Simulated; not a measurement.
# Ba2Ti2O6, PBE +U: a self-consistent calculation at fixed positions

Program: an electronic-structure code (development build), plane waves with its own PAW datasets. The cell matches entry 1513252 of the Crystallography Open Database, at 1.031 times its volume per atom.

## Input

Lengths are in Å, energies in eV and positions fractional. Keys for the starting density, mixing and convergence are left out.

```yaml
crystal:
  lattice:
    - [4.03159914, 0.0, 4.08282131]
    - [0.0, 4.03159914, 0.0]
    - [4.03159914, 0.0, -4.08282131]
  atoms:
    - { symbol: Ba, position: [0.0, 0.0, 0.0] }
    - { symbol: Ba, position: [0.5, 0.0, 0.5] }
    - { symbol: Ti, position: [0.488, 0.5, 0.012] }
    - { symbol: Ti, position: [0.988, 0.5, 0.512] }
    - { symbol: O, position: [0.2715, 0.5, 0.2285] }
    - { symbol: O, position: [0.7715, 0.5, 0.7285] }
    - { symbol: O, position: [0.2665, 0.5, 0.7335] }
    - { symbol: O, position: [0.7665, 0.5, 0.2335] }
    - { symbol: O, position: [0.0165, 0.0, 0.4835] }
    - { symbol: O, position: [0.5165, 0.0, 0.9835] }
kpoints:
  mp_grid: { grid: [3, 5, 3], shift: [0.0, 0.5, 0.0] }
magnetization:
  spin_polarized: false
scf:
  occupations: { method: fermi_dirac }
hamiltonian:
  pseudopotentials: { kind: paw }
  xc: pbe
  hubbard:
    projectors: all-electron-ortho-atomic
    sites: [{ species: Ti, l: d, u_eff: 1.59 }]
basis:
  ecutwfc: 420
```

## Result

- Free energy: -20316.3002 eV per cell, -2031.6300 eV per atom (its zero depends on the PAW datasets)
- Energy extrapolated to zero smearing: -20316.3002 eV per cell
- Valence electrons: 80
- k-points at the start of the run: 12
- Spin: not polarised

Electrons near each atom are the smooth valence density's integral over a sphere (radii in Å: Ba 1.40, Ti 1.40, O 0.95). The spheres may overlap, only waves up to 11 Å⁻¹ are summed, and the values aren't ionic charges.

| Atom | Electrons |
|---|---|
| Ba 1 | 7.43 |
| Ba 2 | 7.43 |
| Ti 3 | 11.80 |
| Ti 4 | 11.80 |
| O 5 | 5.74 |
| O 6 | 5.74 |
| O 7 | 5.69 |
| O 8 | 5.69 |
| O 9 | 5.69 |
| O 10 | 5.69 |

Eigenvalues of the Hubbard occupation matrices (for one spin):

- Ti 3 3d: 0.18 0.21 0.21 0.28 0.30
- Ti 4 3d: 0.18 0.21 0.21 0.28 0.30

Long-wave Fourier components of the smooth valence density, as its integral over the cell times exp(-iG·r), in electrons:

| h k l | d, Å | Re | Im |
|---|---|---|---|
| 1 0 -1 | 4.083 | -16.9 | -1.14 |
| 0 1 0 | 4.032 | -17.0 | 0.00 |
| 1 0 1 | 4.032 | -17.0 | 0.00 |
| 0 0 2 | 2.869 | 11.5 | -4.51 |
| 1 1 -1 | 2.869 | 11.5 | 4.51 |
| 1 -1 -1 | 2.869 | 11.5 | 4.51 |
| 2 0 0 | 2.869 | 11.5 | 4.51 |
| 1 1 1 | 2.851 | 11.1 | 0.00 |
| 1 -1 1 | 2.851 | 11.1 | 0.00 |
| 0 1 2 | 2.337 | 13.9 | 6.81 |
| 0 1 -2 | 2.337 | 13.9 | -6.81 |
| 2 1 0 | 2.337 | 13.9 | -6.81 |
| 2 -1 0 | 2.337 | 13.9 | -6.81 |
| 2 0 -2 | 2.041 | 28.1 | -5.44 |

This state isn't known to be the ground state.
